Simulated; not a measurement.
# Ni2Cl6, PBE: a self-consistent calculation at fixed positions

Program: an electronic-structure code (development build), plane waves with its own PAW datasets. The cell is a known structure type with other elements put in, then strained and with its atoms displaced. It was generated, and needn't be a real material.

## Input

Lengths are in Å, energies in eV and positions fractional. Keys for the starting density, mixing and convergence are left out.

```yaml
crystal:
  lattice:
    - [-0.010613, -3.409795, 5.038914]
    - [2.760405, -2.026098, -5.063845]
    - [3.867292, 2.019206, 5.045074]
  atoms:
    - { symbol: Ni, position: [0.975239, 0.989792, 0.031683] }
    - { symbol: Ni, position: [0.483367, 0.482432, 0.480278] }
    - { symbol: Cl, position: [0.444489, 0.877602, 0.70626] }
    - { symbol: Cl, position: [0.088923, 0.257036, 0.721834] }
    - { symbol: Cl, position: [0.76129, 0.582747, 0.730536] }
    - { symbol: Cl, position: [0.588394, 0.09327, 0.264961] }
    - { symbol: Cl, position: [0.964237, 0.773677, 0.246921] }
    - { symbol: Cl, position: [0.237262, 0.409732, 0.22866] }
kpoints:
  mp_grid: { grid: [4, 4, 3], shift: [0.0, 0.5, 0.0] }
magnetization:
  spin_polarized: true
scf:
  occupations: { method: fermi_dirac }
hamiltonian:
  pseudopotentials: { kind: paw }
  xc: pbe
basis:
  ecutwfc: 420
```

## Result

- Free energy: -18158.3463 eV per cell, -2269.7933 eV per atom (its zero depends on the PAW datasets)
- Energy extrapolated to zero smearing: -18158.1803 eV per cell
- Valence electrons: 78
- k-points at the start of the run: 24
- Spin: collinear
- Total spin moment of the cell: about 1.1 μB

Electrons near each atom are the smooth valence density's integral over a sphere (radii in Å: Ni 1.38, Cl 1.28). The spheres may overlap, only waves up to 11 Å⁻¹ are summed, and the values aren't ionic charges. The spin moments are the program's own, from other spheres that don't overlap.

| Atom | Electrons | Spin moment, μB |
|---|---|---|
| Ni 1 | 17.09 | 1.38 |
| Ni 2 | 17.26 | -0.90 |
| Cl 3 | 6.09 | 0.05 |
| Cl 4 | 6.06 | 0.04 |
| Cl 5 | 6.06 | 0.07 |
| Cl 6 | 6.13 | 0.10 |
| Cl 7 | 6.07 | 0.16 |
| Cl 8 | 6.11 | 0.06 |

Long-wave Fourier components of the smooth valence density, as its integral over the cell times exp(-iG·r), in electrons:

| h k l | d, Å | Re | Im |
|---|---|---|---|
| 0 0 1 | 5.649 | -3.15 | -5.44 |
| 1 -1 1 | 5.050 | -0.91 | -2.77 |
| 1 0 0 | 5.038 | 0.88 | 0.14 |
| 0 1 0 | 5.034 | -0.27 | -0.22 |
| 0 1 -1 | 4.509 | 30.3 | 5.32 |
| 1 -1 0 | 4.475 | 29.9 | 2.89 |
| 1 0 1 | 4.458 | 29.4 | 1.17 |
| 1 0 -1 | 3.312 | 29.3 | 5.03 |
| 1 -1 2 | 3.312 | 29.0 | -2.11 |
| 0 1 1 | 3.290 | 25.1 | -0.38 |
| 1 -2 1 | 3.056 | 15.7 | -1.94 |
| 1 1 0 | 3.046 | 17.0 | 6.40 |
| 2 -1 1 | 3.042 | 16.3 | 4.59 |
| 0 1 -2 | 2.868 | -1.34 | 6.83 |

This state isn't known to be the ground state.
